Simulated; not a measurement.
# Ag4Cl4, a composed functional: a self-consistent calculation at fixed positions

Program: an electronic-structure code (development build), plane waves with its own PAW datasets. The cell is strained, with displaced atoms. It was generated, and needn't be a real material.

## Input

Lengths are in Å, energies in eV and positions fractional. Keys for the starting density, mixing and convergence are left out.

```yaml
crystal:
  lattice:
    - [-5.29426, 0.121705, -0.012505]
    - [0.012505, -0.069346, 5.620029]
    - [2.531677, 5.294053, 2.746921]
  atoms:
    - { symbol: Ag, position: [0.013345, 0.973246, 0.016359] }
    - { symbol: Ag, position: [0.460817, 0.447392, 0.018717] }
    - { symbol: Ag, position: [0.756728, 0.765095, 0.51877] }
    - { symbol: Ag, position: [0.241641, 0.265976, 0.542053] }
    - { symbol: Cl, position: [0.713268, 0.306767, 0.435607] }
    - { symbol: Cl, position: [0.211973, 0.743623, 0.457399] }
    - { symbol: Cl, position: [0.995364, 0.517221, 0.98286] }
    - { symbol: Cl, position: [0.517431, 0.992372, 0.00832] }
kpoints:
  mp_grid: { grid: [4, 4, 4], shift: [0.5, 0.0, 0.5] }
magnetization:
  spin_polarized: false
scf:
  occupations: { method: methfessel_paxton, width: 0.0339 }
  lower_state_search: "off"
hamiltonian:
  pseudopotentials: { kind: paw }
  xc: { exchange: rpbe, correlation: pbe }
basis:
  ecutwfc: 420
```

## Result

- Free energy: -34729.1323 eV per cell, -4341.1415 eV per atom (its zero depends on the PAW datasets)
- Energy extrapolated to zero smearing: -34729.1323 eV per cell
- Valence electrons: 104
- k-points at the start of the run: 32
- Spin: not polarised

Electrons near each atom are the smooth valence density's integral over a sphere (radii in Å: Ag 1.40, Cl 1.28). The spheres may overlap, only waves up to 11 Å⁻¹ are summed, and the values aren't ionic charges.

| Atom | Electrons |
|---|---|
| Ag 1 | 18.00 |
| Ag 2 | 18.12 |
| Ag 3 | 17.95 |
| Ag 4 | 17.96 |
| Cl 5 | 6.33 |
| Cl 6 | 6.33 |
| Cl 7 | 6.31 |
| Cl 8 | 6.29 |

Long-wave Fourier components of the smooth valence density, as its integral over the cell times exp(-iG·r), in electrons:

| h k l | d, Å | Re | Im |
|---|---|---|---|
| 0 0 1 | 5.384 | 1.10 | -0.81 |
| 0 1 0 | 5.033 | -1.58 | -1.33 |
| 0 1 1 | 4.931 | 4.06 | -2.82 |
| 1 0 0 | 4.836 | 2.02 | -4.45 |
| 1 0 -1 | 4.665 | -3.47 | -6.12 |
| 1 -1 -1 | 3.859 | 1.24 | -9.25 |
| 1 1 0 | 3.845 | -2.46 | 13.3 |
| 1 -1 0 | 3.214 | 37.8 | -4.55 |
| 1 1 1 | 3.152 | 35.7 | -4.47 |
| 1 1 -1 | 3.106 | 34.2 | 15.8 |
| 1 -1 -2 | 3.064 | 33.7 | 15.6 |
| 0 1 -1 | 3.060 | 0.75 | -2.08 |
| 1 0 1 | 3.035 | 0.93 | -2.85 |
| 0 1 2 | 2.991 | -3.65 | -0.72 |

This state isn't known to be the ground state.
